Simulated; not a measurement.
# AuGa, a composed functional: a self-consistent calculation at fixed positions

Program: an electronic-structure code (development build), plane waves with its own PAW datasets. The cell is a known structure type with other elements put in, then strained and with its atoms displaced. It was generated, and needn't be a real material.

## Input

Lengths are in Å, energies in eV and positions fractional. Keys for the starting density, mixing and convergence are left out.

```yaml
crystal:
  lattice:
    - [3.075334, 0.00218, 0.00448]
    - [0.00218, 3.073508, 0.002183]
    - [0.00448, 0.002183, 3.073017]
  atoms:
    - { symbol: Au, position: [0.480569, 0.504486, 0.529104] }
    - { symbol: Ga, position: [0.98659, 0.990089, 0.00137] }
kpoints:
  mp_grid: { grid: [6, 6, 6], shift: [0.5, 0.0, 0.0] }
magnetization:
  spin_polarized: false
scf:
  occupations: { method: gaussian, width: 0.1141 }
  lower_state_search: "off"
hamiltonian:
  pseudopotentials: { kind: paw }
  xc:
    exchange: { pbe: { weight: 1.0, kappa: 1.109, mu: 0.1046 } }
    correlation: { pbe: { weight: 1.0, beta: 0.0862 } }
basis:
  ecutwfc: 420
```

## Result

- Free energy: -16674.2045 eV per cell, -8337.1022 eV per atom (its zero depends on the PAW datasets)
- Energy extrapolated to zero smearing: -16674.2015 eV per cell
- Valence electrons: 32
- k-points at the start of the run: 108
- Spin: not polarised

Electrons near each atom are the smooth valence density's integral over a sphere (radii in Å: Au 1.40, Ga 1.40). The spheres may overlap, only waves up to 11 Å⁻¹ are summed, and the values aren't ionic charges.

| Atom | Electrons |
|---|---|
| Au 1 | 18.14 |
| Ga 2 | 12.32 |

Long-wave Fourier components of the smooth valence density, as its integral over the cell times exp(-iG·r), in electrons:

| h k l | d, Å | Re | Im |
|---|---|---|---|
| 1 0 0 | 3.075 | -2.71 | -0.69 |
| 0 1 0 | 3.074 | -2.76 | 0.91 |
| 0 0 1 | 3.073 | -2.54 | 2.10 |
| 1 0 1 | 2.177 | 15.3 | 0.06 |
| 1 1 0 | 2.175 | 15.2 | 1.82 |
| 0 1 1 | 2.175 | 15.2 | -1.29 |
| 1 -1 0 | 2.172 | 15.2 | 1.36 |
| 0 1 -1 | 2.172 | 15.2 | 1.75 |
| 1 0 -1 | 2.171 | 14.9 | 3.08 |
| 1 1 1 | 1.778 | 0.63 | 1.36 |
| 1 -1 1 | 1.775 | 0.68 | 0.27 |
| 1 -1 -1 | 1.773 | 0.98 | -1.64 |
| 1 1 -1 | 1.773 | 0.81 | -0.56 |
| 2 0 0 | 1.538 | 9.33 | 1.90 |

This state isn't known to be the ground state.
